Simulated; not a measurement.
# C2OH6, revPBE: a self-consistent calculation at fixed positions

Program: an electronic-structure code (development build), plane waves with its own PAW datasets. The system is an isolated atom, molecule or cluster in a periodic box.

## Input

Lengths are in Å, energies in eV and positions fractional. Keys for the starting density, mixing and convergence are left out.

```yaml
crystal:
  lattice:
    - [11.100795, 0.0, 0.0]
    - [0.0, 11.985344, 0.0]
    - [0.0, 0.0, 11.814703]
  atoms:
    - { symbol: C, position: [0.495943232, 0.56816098, 0.564698201] }
    - { symbol: C, position: [0.500795015, 0.536776316, 0.440937508] }
    - { symbol: O, position: [0.437046981, 0.439741477, 0.418678107] }
    - { symbol: H, position: [0.489191526, 0.494743378, 0.61520831] }
    - { symbol: H, position: [0.568533344, 0.62068678, 0.577920058] }
    - { symbol: H, position: [0.409538197, 0.620496022, 0.573264634] }
    - { symbol: H, position: [0.463538188, 0.605169006, 0.38479169] }
    - { symbol: H, position: [0.590461803, 0.518425649, 0.406186258] }
    - { symbol: H, position: [0.478082486, 0.37931322, 0.453085666] }
kpoints:
  mp_grid: { grid: [1, 1, 1], shift: [0.0, 0.0, 0.0] }
magnetization:
  spin_polarized: false
scf:
  occupations: { method: gaussian, width: 0.049 }
  lower_state_search: "off"
hamiltonian:
  pseudopotentials: { kind: paw }
  xc: revpbe
basis:
  ecutwfc: 420
```

## Result

- Free energy: -1168.7866 eV per cell, -129.8652 eV per atom (its zero depends on the PAW datasets)
- Energy extrapolated to zero smearing: -1168.7866 eV per cell
- Valence electrons: 20
- k-points at the start of the run: 1
- Spin: not polarised

Electrons near each atom are the smooth valence density's integral over a sphere (radii in Å: C 1.06, O 0.95, H 0.66). The spheres may overlap, only waves up to 11 Å⁻¹ are summed, and the values aren't ionic charges.

| Atom | Electrons |
|---|---|
| C 1 | 4.69 |
| C 2 | 4.86 |
| O 3 | 6.03 |
| H 4 | 0.91 |
| H 5 | 0.95 |
| H 6 | 0.81 |
| H 7 | 0.85 |
| H 8 | 0.89 |
| H 9 | 1.12 |

Long-wave Fourier components of the smooth valence density, as its integral over the cell times exp(-iG·r), in electrons:

| h k l | d, Å | Re | Im |
|---|---|---|---|
| 0 1 0 | 11.985 | -17.6 | 1.65 |
| 0 0 1 | 11.815 | -17.1 | -2.75 |
| 1 0 0 | 11.101 | -18.4 | -2.48 |
| 0 1 1 | 8.414 | 13.4 | 1.20 |
| 0 1 -1 | 8.414 | 16.8 | -4.04 |
| 1 1 0 | 8.144 | 15.5 | 0.56 |
| 1 -1 0 | 8.144 | 17.0 | 3.72 |
| 1 0 1 | 8.090 | 14.9 | 4.56 |
| 1 0 -1 | 8.090 | 16.7 | -0.34 |
| 1 1 1 | 6.705 | -10.9 | -2.34 |
| 1 1 -1 | 6.705 | -15.6 | 1.40 |
| 1 -1 1 | 6.705 | -15.4 | -5.95 |
| 1 -1 -1 | 6.705 | -13.9 | -0.42 |
| 0 2 0 | 5.993 | 11.7 | -2.26 |

This state isn't known to be the ground state.
